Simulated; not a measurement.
# Li2Hg2, a composed functional: a self-consistent calculation at fixed positions

Program: an electronic-structure code (development build), plane waves with its own PAW datasets. The cell is a known structure type with other elements put in, then strained and with its atoms displaced. It was generated, and needn't be a real material.

## Input

Lengths are in Å, energies in eV and positions fractional. Keys for the starting density, mixing and convergence are left out.

```yaml
crystal:
  lattice:
    - [-0.013772, 3.209693, 3.167723]
    - [3.335732, -0.012967, 3.166918]
    - [3.41792, 3.291076, -0.095154]
  atoms:
    - { symbol: Li, position: [0.125678, 0.129539, 0.101342] }
    - { symbol: Li, position: [0.877599, 0.859404, 0.886474] }
    - { symbol: Hg, position: [0.368395, 0.377816, 0.388092] }
    - { symbol: Hg, position: [0.616445, 0.606949, 0.62574] }
kpoints:
  mp_grid: { grid: [3, 3, 3], shift: [0, 0, 0] }
magnetization:
  spin_polarized: false
scf:
  occupations: { method: fermi_dirac }
hamiltonian:
  pseudopotentials: { kind: paw }
  xc:
    exchange: pbe
    correlation: pbe
    exx: [{ coeff: 0.376, omega: 1.037 }, { coeff: 0.084 }]
basis:
  ecutwfc: 420
```

## Result

The hybrid ran on the mesh above. Its free energy and density were then corrected to a 5×5×5 mesh, by adding the change that a PBE run showed between the two meshes.

- Free energy: -28044.1793 eV per cell, -7011.0448 eV per atom (its zero depends on the PAW datasets)
- Valence electrons: 46
- k-points at the start of the run: 14
- Spin: not polarised

Electrons near each atom are the smooth valence density's integral over a sphere (radii in Å: Li 1.40, Hg 1.40). The spheres may overlap, only waves up to 11 Å⁻¹ are summed, and the values aren't ionic charges.

| Atom | Electrons |
|---|---|
| Li 1 | 2.67 |
| Li 2 | 2.67 |
| Hg 3 | 18.70 |
| Hg 4 | 18.70 |

Long-wave Fourier components of the smooth valence density, as its integral over the cell times exp(-iG·r), in electrons:

| h k l | d, Å | Re | Im |
|---|---|---|---|
| 0 0 1 | 3.890 | -18.6 | 1.08 |
| 0 1 0 | 3.766 | -19.3 | -0.96 |
| 1 0 0 | 3.763 | -17.9 | -1.03 |
| 1 1 1 | 3.741 | 15.5 | 0.78 |
| 0 1 1 | 3.382 | 3.02 | 0.03 |
| 1 0 1 | 3.255 | 1.65 | 0.02 |
| 1 1 0 | 3.213 | 1.66 | 0.17 |
| 1 1 2 | 2.369 | -22.5 | -0.48 |
| 1 0 -1 | 2.363 | 22.6 | 1.62 |
| 1 -1 0 | 2.322 | 22.3 | -0.15 |
| 0 1 -1 | 2.320 | 22.1 | 1.73 |
| 1 2 1 | 2.297 | -21.6 | -2.16 |
| 2 1 1 | 2.255 | -21.3 | -1.98 |
| 0 1 2 | 2.057 | 7.88 | -0.58 |

This state isn't known to be the ground state.
